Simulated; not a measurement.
# Br6C2H2, PBE: a self-consistent calculation at fixed positions

Program: an electronic-structure code (development build), plane waves with its own PAW datasets. The cell matches entry 1504397 of the Crystallography Open Database, at 0.978 times its volume per atom.

## Input

Lengths are in Å, energies in eV and positions fractional. Keys for the starting density, mixing and convergence are left out.

```yaml
crystal:
  lattice:
    - [6.265071, 0.0, 0.0]
    - [-3.132536, 5.425715, 0.0]
    - [0.0, 0.0, 7.097946]
  atoms:
    - { symbol: Br, position: [0.69166, 0.63432, 0.0] }
    - { symbol: Br, position: [0.05734, 0.69166, 0.5] }
    - { symbol: Br, position: [0.36568, 0.05734, 0.0] }
    - { symbol: Br, position: [0.30834, 0.36568, 0.5] }
    - { symbol: Br, position: [0.94266, 0.30834, 0.0] }
    - { symbol: Br, position: [0.63432, 0.94266, 0.5] }
    - { symbol: C, position: [0.6667, 0.3333, 0.08] }
    - { symbol: C, position: [0.3334, 0.6667, 0.58] }
    - { symbol: H, position: [0.6667, 0.3333, 0.231] }
    - { symbol: H, position: [0.3334, 0.6667, 0.731] }
kpoints:
  mp_grid: { grid: [4, 4, 3], shift: [0.0, 0.0, 0.5] }
magnetization:
  spin_polarized: false
scf:
  occupations: { method: fermi_dirac }
  lower_state_search: "off"
hamiltonian:
  pseudopotentials: { kind: paw }
  xc: pbe
basis:
  ecutwfc: 420
```

## Result

- Free energy: -17231.9157 eV per cell, -1723.1916 eV per atom (its zero depends on the PAW datasets)
- Energy extrapolated to zero smearing: -17231.9157 eV per cell
- Valence electrons: 52
- k-points at the start of the run: 26
- Spin: not polarised

Electrons near each atom are the smooth valence density's integral over a sphere (radii in Å: Br 1.40, C 1.06, H 0.66). The spheres may overlap, only waves up to 11 Å⁻¹ are summed, and the values aren't ionic charges.

| Atom | Electrons |
|---|---|
| Br 1 | 6.22 |
| Br 2 | 6.22 |
| Br 3 | 6.22 |
| Br 4 | 6.22 |
| Br 5 | 6.22 |
| Br 6 | 6.22 |
| C 7 | 4.18 |
| C 8 | 4.18 |
| H 9 | 0.90 |
| H 10 | 0.90 |

Long-wave Fourier components of the smooth valence density, as its integral over the cell times exp(-iG·r), in electrons:

| h k l | d, Å | Re | Im |
|---|---|---|---|
| 0 1 0 | 5.426 | -5.01 | 0.00 |
| 1 -1 0 | 5.426 | -5.02 | 0.00 |
| 1 0 0 | 5.426 | -5.02 | 0.00 |
| 0 1 1 | 4.311 | -3.66 | -9.44 |
| 0 1 -1 | 4.311 | 3.66 | -9.44 |
| 1 -1 1 | 4.311 | -3.66 | -9.43 |
| 1 -1 -1 | 4.311 | 3.66 | -9.44 |
| 1 0 1 | 4.311 | 3.66 | 9.43 |
| 1 0 -1 | 4.311 | -3.66 | 9.44 |
| 0 0 2 | 3.549 | 22.9 | -5.00 |
| 1 -2 0 | 3.132 | -2.39 | 0.00 |
| 1 1 0 | 3.132 | -2.39 | 0.00 |
| 2 -1 0 | 3.132 | -2.39 | 0.00 |
| 0 1 2 | 2.970 | -1.07 | 1.94 |

This state isn't known to be the ground state.
